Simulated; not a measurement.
# Rb2CrTeAu2, PBE0: a self-consistent calculation at fixed positions

Program: an electronic-structure code (development build), plane waves with its own PAW datasets. The cell is a crystal's, with a point defect. It was generated, and needn't be a real material.

## Input

Lengths are in Å, energies in eV and positions fractional. Keys for the starting density, mixing and convergence are left out.

```yaml
crystal:
  lattice:
    - [4.443771, 0.003087, -0.005111]
    - [-2.219212, 3.795985, 0.011485]
    - [-0.011328, 0.022855, 9.710683]
  atoms:
    - { symbol: Rb, position: [0.994848, 0.990056, 0.003599] }
    - { symbol: Rb, position: [0.009176, 0.990811, 0.496149] }
    - { symbol: Cr, position: [0.328244, 0.658313, 0.748224], spin: 3.0 }
    - { symbol: Te, position: [0.672227, 0.336237, 0.245206] }
    - { symbol: Au, position: [0.325894, 0.677526, 0.252547] }
    - { symbol: Au, position: [0.671089, 0.339596, 0.753365] }
kpoints:
  mp_grid: { grid: [3, 3, 1], shift: [0, 0, 0] }
magnetization:
  spin_polarized: true
scf:
  occupations: { method: methfessel_paxton, width: 0.0321 }
hamiltonian:
  pseudopotentials: { kind: paw }
  xc: pbe0
basis:
  ecutwfc: 420
```

## Result

The hybrid ran on the mesh above. Its free energy and density were then corrected to a 5×5×2 mesh, by adding the change that a PBE run showed between the two meshes.

- Free energy: -43198.7584 eV per cell, -7199.7931 eV per atom (its zero depends on the PAW datasets)
- Valence electrons: 86
- k-points at the start of the run: 5
- Spin: collinear
- Total spin moment of the cell: about 4.7 μB

Electrons near each atom are the smooth valence density's integral over a sphere (radii in Å: Rb 1.40, Cr 1.40, Te 1.40, Au 1.40). The spheres may overlap, only waves up to 11 Å⁻¹ are summed, and the values aren't ionic charges. The spin moments are the program's own, from other spheres that don't overlap.

| Atom | Electrons | Spin moment, μB |
|---|---|---|
| Rb 1 | 7.51 | 0.00 |
| Rb 2 | 7.51 | 0.01 |
| Cr 3 | 13.20 | 3.79 |
| Te 4 | 14.44 | 0.00 |
| Au 5 | 18.14 | 0.00 |
| Au 6 | 18.00 | 0.03 |

Long-wave Fourier components of the smooth valence density, as its integral over the cell times exp(-iG·r), in electrons:

| h k l | d, Å | Re | Im |
|---|---|---|---|
| 0 0 1 | 9.711 | 0.40 | -2.02 |
| 0 0 2 | 4.855 | -43.3 | 0.16 |
| 1 0 0 | 3.838 | -12.7 | 0.32 |
| 1 -1 0 | 3.833 | -15.4 | -2.11 |
| 0 1 0 | 3.797 | -14.5 | 0.62 |
| 1 -1 -1 | 3.571 | -4.14 | -2.12 |
| 1 0 1 | 3.570 | -5.14 | 1.01 |
| 1 0 -1 | 3.569 | 4.87 | 1.57 |
| 1 -1 1 | 3.560 | 3.96 | 1.37 |
| 0 1 1 | 3.542 | 5.25 | -2.39 |
| 0 1 -1 | 3.531 | -5.57 | 0.82 |
| 0 0 3 | 3.237 | -0.75 | -0.79 |
| 1 -1 -2 | 3.015 | 30.7 | -0.01 |
| 1 0 2 | 3.011 | 28.4 | 0.07 |

This state isn't known to be the ground state.
